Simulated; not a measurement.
# CdAs2C6, r2SCAN: a self-consistent calculation at fixed positions

Program: an electronic-structure code (development build), plane waves with its own PAW datasets. The cell is a known structure type with other elements put in, at an estimated volume. It was generated, and needn't be a real material.

## Input

Lengths are in Å, energies in eV and positions fractional. Keys for the starting density, mixing and convergence are left out.

```yaml
crystal:
  lattice:
    - [4.848991, 0.0, 0.0]
    - [-2.424496, 4.199351, 0.0]
    - [0.0, 0.0, 4.88827]
  atoms:
    - { symbol: Cd, position: [0.0, 0.0, 0.0] }
    - { symbol: As, position: [0.3333, 0.6667, 0.5] }
    - { symbol: As, position: [0.6667, 0.3333, 0.5] }
    - { symbol: C, position: [0.6243, 0.0, 0.2913] }
    - { symbol: C, position: [0.0, 0.6243, 0.2913] }
    - { symbol: C, position: [0.3757, 0.3757, 0.2913] }
    - { symbol: C, position: [0.0, 0.3757, 0.7087] }
    - { symbol: C, position: [0.3757, 0.0, 0.7087] }
    - { symbol: C, position: [0.6243, 0.6243, 0.7087] }
kpoints:
  mp_grid: { grid: [4, 4, 4], shift: [0.0, 0.0, 0.0] }
magnetization:
  spin_polarized: false
scf:
  occupations: { method: fermi_dirac }
  lower_state_search: "off"
hamiltonian:
  pseudopotentials: { kind: paw }
  xc: r2scan
basis:
  ecutwfc: 500
```

## Result

- Free energy: -19478.4136 eV per cell, -2164.2682 eV per atom (its zero depends on the PAW datasets)
- Energy extrapolated to zero smearing: -19478.3362 eV per cell
- Valence electrons: 74
- k-points at the start of the run: 24
- Spin: not polarised

Electrons near each atom are the smooth valence density's integral over a sphere (radii in Å: Cd 1.40, As 1.40, C 1.06). The spheres may overlap, only waves up to 11 Å⁻¹ are summed, and the values aren't ionic charges.

| Atom | Electrons |
|---|---|
| Cd 1 | 18.95 |
| As 2 | 16.55 |
| As 3 | 16.55 |
| C 4 | 3.85 |
| C 5 | 3.85 |
| C 6 | 3.85 |
| C 7 | 3.85 |
| C 8 | 3.85 |
| C 9 | 3.85 |

Long-wave Fourier components of the smooth valence density, as its integral over the cell times exp(-iG·r), in electrons:

| h k l | d, Å | Re | Im |
|---|---|---|---|
| 0 0 1 | 4.888 | -13.1 | 0.00 |
| 1 0 0 | 4.199 | 1.62 | 0.00 |
| 0 1 0 | 4.199 | 1.62 | 0.00 |
| 1 -1 0 | 4.199 | 1.60 | 0.00 |
| 0 1 1 | 3.185 | 24.8 | 0.00 |
| 0 1 -1 | 3.185 | 24.8 | 0.00 |
| 1 0 1 | 3.185 | 24.8 | 0.00 |
| 1 0 -1 | 3.185 | 24.8 | 0.00 |
| 1 -1 1 | 3.185 | 24.8 | 0.00 |
| 1 -1 -1 | 3.185 | 24.8 | 0.00 |
| 0 0 2 | 2.444 | 19.6 | 0.00 |
| 1 1 0 | 2.425 | 23.6 | 0.00 |
| 2 -1 0 | 2.425 | 23.6 | 0.00 |
| 1 -2 0 | 2.425 | 23.6 | 0.00 |

This state isn't known to be the ground state.
